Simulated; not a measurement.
# MnO3Pb, r2SCAN: a self-consistent calculation at fixed positions

Program: an electronic-structure code (development build), plane waves with its own PAW datasets. The cell is a known structure type with other elements put in, at an estimated volume. It was generated, and needn't be a real material.

## Input

Lengths are in Å, energies in eV and positions fractional. Keys for the starting density, mixing and convergence are left out.

```yaml
crystal:
  lattice:
    - [3.86039744, 0.0, 0.0]
    - [0.0, 3.86039744, 0.0]
    - [0.0, 0.0, 3.86039744]
  atoms:
    - { symbol: Mn, position: [0.0, 0.0, 0.0], spin: 3.0 }
    - { symbol: O, position: [0.5, 0.0, 0.0] }
    - { symbol: O, position: [0.0, 0.5, 0.0] }
    - { symbol: O, position: [0.0, 0.0, 0.5] }
    - { symbol: Pb, position: [0.5, 0.5, 0.5] }
kpoints:
  mp_grid: { grid: [5, 5, 5], shift: [0.0, 0.0, 0.0] }
magnetization:
  spin_polarized: true
scf:
  occupations: { method: fermi_dirac }
hamiltonian:
  pseudopotentials: { kind: paw }
  xc: r2scan
basis:
  ecutwfc: 500
```

## Result

- Free energy: -17530.9258 eV per cell, -3506.1852 eV per atom (its zero depends on the PAW datasets)
- Energy extrapolated to zero smearing: -17530.9048 eV per cell
- Valence electrons: 47
- k-points at the start of the run: 10
- Spin: collinear
- Total spin moment of the cell: about 3.0 μB

Electrons near each atom are the smooth valence density's integral over a sphere (radii in Å: Mn 1.40, O 0.95, Pb 1.40). The spheres may overlap, only waves up to 11 Å⁻¹ are summed, and the values aren't ionic charges. The spin moments are the program's own, from other spheres that don't overlap.

| Atom | Electrons | Spin moment, μB |
|---|---|---|
| Mn 1 | 15.44 | 2.69 |
| O 2 | 5.70 | -0.01 |
| O 3 | 5.70 | -0.01 |
| O 4 | 5.70 | -0.01 |
| Pb 5 | 11.77 | -0.02 |

Long-wave Fourier components of the smooth valence density, as its integral over the cell times exp(-iG·r), in electrons:

| h k l | d, Å | Re | Im |
|---|---|---|---|
| 0 0 1 | 3.860 | 7.40 | 0.00 |
| 0 1 0 | 3.860 | 7.40 | 0.00 |
| 1 0 0 | 3.860 | 7.40 | 0.00 |
| 0 1 1 | 2.730 | 12.1 | 0.00 |
| 0 1 -1 | 2.730 | 12.1 | 0.00 |
| 1 0 1 | 2.730 | 12.1 | 0.00 |
| 1 0 -1 | 2.730 | 12.1 | 0.00 |
| 1 1 0 | 2.730 | 12.1 | 0.00 |
| 1 -1 0 | 2.730 | 12.1 | 0.00 |
| 1 1 1 | 2.229 | -7.36 | 0.00 |
| 1 1 -1 | 2.229 | -7.36 | 0.00 |
| 1 -1 1 | 2.229 | -7.36 | 0.00 |
| 1 -1 -1 | 2.229 | -7.36 | 0.00 |
| 0 0 2 | 1.930 | 19.8 | 0.00 |

This state isn't known to be the ground state.
